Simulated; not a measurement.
# Ce2Co3In2, PBE: a self-consistent calculation at fixed positions

Program: an electronic-structure code (development build), plane waves with its own PAW datasets. The cell is a crystal's, with a point defect. It was generated, and needn't be a real material.

## Input

Lengths are in Å, energies in eV and positions fractional. Keys for the starting density, mixing and convergence are left out.

```yaml
crystal:
  lattice:
    - [-3.224668, 6.664982, 3.329751]
    - [3.101653, 0.020671, 3.165394]
    - [3.054256, 3.21325, 0.068069]
  atoms:
    - { symbol: Ce, position: [0.991856, 0.034329, 0.968545] }
    - { symbol: Ce, position: [0.47716, 0.471826, 0.049108] }
    - { symbol: Co, position: [0.105593, 0.3603, 0.250242] }
    - { symbol: Co, position: [0.387011, 0.137714, 0.780481] }
    - { symbol: Co, position: [0.870856, 0.604107, 0.725713] }
    - { symbol: In, position: [0.253638, 0.753327, 0.523331] }
    - { symbol: In, position: [0.747644, 0.248321, 0.509343] }
kpoints:
  mp_grid: { grid: [3, 5, 5], shift: [0.0, 0.0, 0.5] }
magnetization:
  spin_polarized: false
scf:
  occupations: { method: fermi_dirac }
  lower_state_search: "off"
hamiltonian:
  pseudopotentials: { kind: paw }
  xc: pbe
basis:
  ecutwfc: 420
```

## Result

- Free energy: -39725.9234 eV per cell, -5675.1319 eV per atom (its zero depends on the PAW datasets)
- Energy extrapolated to zero smearing: -39725.7973 eV per cell
- Valence electrons: 101
- k-points at the start of the run: 38
- Spin: not polarised

Electrons near each atom are the smooth valence density's integral over a sphere (radii in Å: Ce 1.40, Co 1.39, In 1.40). The spheres may overlap, only waves up to 11 Å⁻¹ are summed, and the values aren't ionic charges.

| Atom | Electrons |
|---|---|
| Ce 1 | 9.71 |
| Ce 2 | 9.61 |
| Co 3 | 16.83 |
| Co 4 | 16.87 |
| Co 5 | 16.80 |
| In 6 | 11.77 |
| In 7 | 11.68 |

Long-wave Fourier components of the smooth valence density, as its integral over the cell times exp(-iG·r), in electrons:

| h k l | d, Å | Re | Im |
|---|---|---|---|
| 1 0 0 | 7.551 | 11.2 | -9.68 |
| 1 0 1 | 3.823 | -12.2 | -12.7 |
| 0 1 0 | 3.787 | -10.7 | -15.5 |
| 2 0 0 | 3.776 | -0.80 | 16.9 |
| 0 1 1 | 3.749 | -6.26 | 4.39 |
| 1 1 1 | 3.680 | -8.61 | -10.4 |
| 1 -1 0 | 3.652 | -7.42 | -12.4 |
| 0 0 1 | 3.580 | -5.26 | 14.5 |
| 2 0 1 | 3.264 | -11.8 | -1.73 |
| 1 1 0 | 3.170 | -12.8 | -2.20 |
| 1 -1 -1 | 3.107 | -13.0 | 3.67 |
| 2 1 1 | 2.994 | 14.0 | 17.2 |
| 2 -1 0 | 2.945 | 7.52 | 10.9 |
| 1 0 -1 | 2.855 | 5.53 | 5.17 |

This state isn't known to be the ground state.
